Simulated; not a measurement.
# Ag2Te4Ga2, PBE0: a self-consistent calculation at fixed positions

Program: an electronic-structure code (development build), plane waves with its own PAW datasets. The cell is strained, with displaced atoms. It was generated, and needn't be a real material.

## Input

Lengths are in Å, energies in eV and positions fractional. Keys for the starting density, mixing and convergence are left out.

```yaml
crystal:
  lattice:
    - [-0.050605, 6.156881, 0.00414]
    - [6.274319, -0.050605, 0.048374]
    - [3.065929, 3.049207, -5.510416]
  atoms:
    - { symbol: Ag, position: [0.004738, 0.98976, 0.004156] }
    - { symbol: Ag, position: [0.754918, 0.248622, 0.494202] }
    - { symbol: Te, position: [0.381278, 0.390305, 0.746813] }
    - { symbol: Te, position: [0.606375, 0.126723, 0.253212] }
    - { symbol: Te, position: [0.871892, 0.870136, 0.744321] }
    - { symbol: Te, position: [0.144029, 0.620593, 0.245713] }
    - { symbol: Ga, position: [0.50144, 0.501562, 0.995131] }
    - { symbol: Ga, position: [0.242423, 0.760045, 0.498857] }
kpoints:
  mp_grid: { grid: [2, 2, 2], shift: [0, 0, 0] }
magnetization:
  spin_polarized: false
scf:
  occupations: { method: fermi_dirac }
hamiltonian:
  pseudopotentials: { kind: paw }
  xc: pbe0
basis:
  ecutwfc: 420
```

## Result

The hybrid ran on the mesh above. Its free energy and density were then corrected to a 4×4×3 mesh, by adding the change that a PBE run showed between the two meshes.

- Free energy: -50689.6073 eV per cell, -6336.2009 eV per atom (its zero depends on the PAW datasets)
- Valence electrons: 128
- k-points at the start of the run: 8
- Spin: not polarised

Electrons near each atom are the smooth valence density's integral over a sphere (radii in Å: Ag 1.40, Te 1.40, Ga 1.40). The spheres may overlap, only waves up to 11 Å⁻¹ are summed, and the values aren't ionic charges.

| Atom | Electrons |
|---|---|
| Ag 1 | 18.23 |
| Ag 2 | 18.31 |
| Te 3 | 14.29 |
| Te 4 | 14.31 |
| Te 5 | 14.33 |
| Te 6 | 14.33 |
| Ga 7 | 12.24 |
| Ga 8 | 12.17 |

Long-wave Fourier components of the smooth valence density, as the integral over the cell of the density times exp(-iG·r), in electrons:

| h k l | d, Å | Re | Im |
|---|---|---|---|
| 0 0 1 | 5.536 | -0.64 | -0.78 |
| 0 1 0 | 5.496 | 4.61 | -3.28 |
| 0 1 1 | 5.421 | 1.74 | 5.14 |
| 1 0 0 | 5.384 | 3.54 | 3.23 |
| 1 0 1 | 5.377 | 2.27 | -5.40 |
| 1 -1 0 | 4.430 | 0.24 | -1.23 |
| 1 1 1 | 4.359 | 0.07 | 0.75 |
| 1 -1 1 | 3.476 | 46.2 | 41.8 |
| 1 1 0 | 3.445 | 47.8 | 41.6 |
| 1 -1 -1 | 3.442 | 46.5 | -43.0 |
| 1 1 2 | 3.404 | 47.3 | -40.6 |
| 0 1 -1 | 3.204 | 4.36 | 6.31 |
| 1 0 -1 | 3.168 | 4.90 | -5.25 |
| 1 0 2 | 3.163 | 5.53 | 2.73 |

This state isn't known to be the ground state.
